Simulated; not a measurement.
# Nd2Ni2O2S2, PBE: a self-consistent calculation at fixed positions

Program: an electronic-structure code (development build), plane waves with its own PAW datasets. The cell is a known structure type with other elements put in, then strained and with its atoms displaced. It was generated, and needn't be a real material.

## Input

Lengths are in Å, energies in eV and positions fractional. Keys for the starting density, mixing and convergence are left out.

```yaml
crystal:
  lattice:
    - [4.083962, 0.060142, -0.058095]
    - [0.060142, 4.044104, 0.079944]
    - [-0.124921, 0.171901, 8.481306]
  atoms:
    - { symbol: Nd, position: [0.250749, 0.259866, 0.144347] }
    - { symbol: Nd, position: [0.752926, 0.752269, 0.845203] }
    - { symbol: Ni, position: [0.248861, 0.745244, 0.494586] }
    - { symbol: Ni, position: [0.754437, 0.240337, 0.498586] }
    - { symbol: O, position: [0.250771, 0.747742, 0.003443] }
    - { symbol: O, position: [0.754478, 0.248355, 0.999058] }
    - { symbol: S, position: [0.243161, 0.253354, 0.663095] }
    - { symbol: S, position: [0.747599, 0.765406, 0.334421] }
kpoints:
  mp_grid: { grid: [5, 5, 2], shift: [0.5, 0.5, 0.5] }
magnetization:
  spin_polarized: false
scf:
  occupations: { method: fermi_dirac }
  lower_state_search: "off"
hamiltonian:
  pseudopotentials: { kind: paw }
  xc: pbe
basis:
  ecutwfc: 420
```

## Result

- Free energy: -29287.0862 eV per cell, -3660.8858 eV per atom (its zero depends on the PAW datasets)
- Energy extrapolated to zero smearing: -29286.4580 eV per cell
- Valence electrons: 88
- k-points at the start of the run: 25
- Spin: not polarised

Electrons near each atom are the smooth valence density's integral over a sphere (radii in Å: Nd 1.40, Ni 1.38, O 0.95, S 1.32). The spheres may overlap, only waves up to 11 Å⁻¹ are summed, and the values aren't ionic charges.

| Atom | Electrons |
|---|---|
| Nd 1 | 11.53 |
| Nd 2 | 11.47 |
| Ni 3 | 17.40 |
| Ni 4 | 17.40 |
| O 5 | 5.65 |
| O 6 | 5.64 |
| S 7 | 5.32 |
| S 8 | 5.32 |

Long-wave Fourier components of the smooth valence density, as its integral over the cell times exp(-iG·r), in electrons:

| h k l | d, Å | Re | Im |
|---|---|---|---|
| 0 0 1 | 8.473 | -13.8 | -0.40 |
| 0 0 2 | 4.237 | 32.1 | 0.73 |
| 1 0 0 | 4.081 | 0.88 | -0.01 |
| 0 1 0 | 4.040 | 0.34 | 0.01 |
| 1 0 -1 | 3.721 | 7.33 | -0.72 |
| 0 1 1 | 3.706 | -7.53 | -0.24 |
| 1 0 1 | 3.635 | -7.98 | -0.06 |
| 0 1 -1 | 3.591 | 5.66 | -0.52 |
| 0 1 2 | 2.985 | -16.9 | -0.17 |
| 1 0 -2 | 2.984 | 17.0 | -0.88 |
| 1 1 0 | 2.916 | 18.2 | 1.69 |
| 1 0 2 | 2.896 | -15.2 | -0.79 |
| 0 1 -2 | 2.866 | 16.6 | -1.52 |
| 1 -1 0 | 2.829 | -18.3 | 2.48 |

This state isn't known to be the ground state.
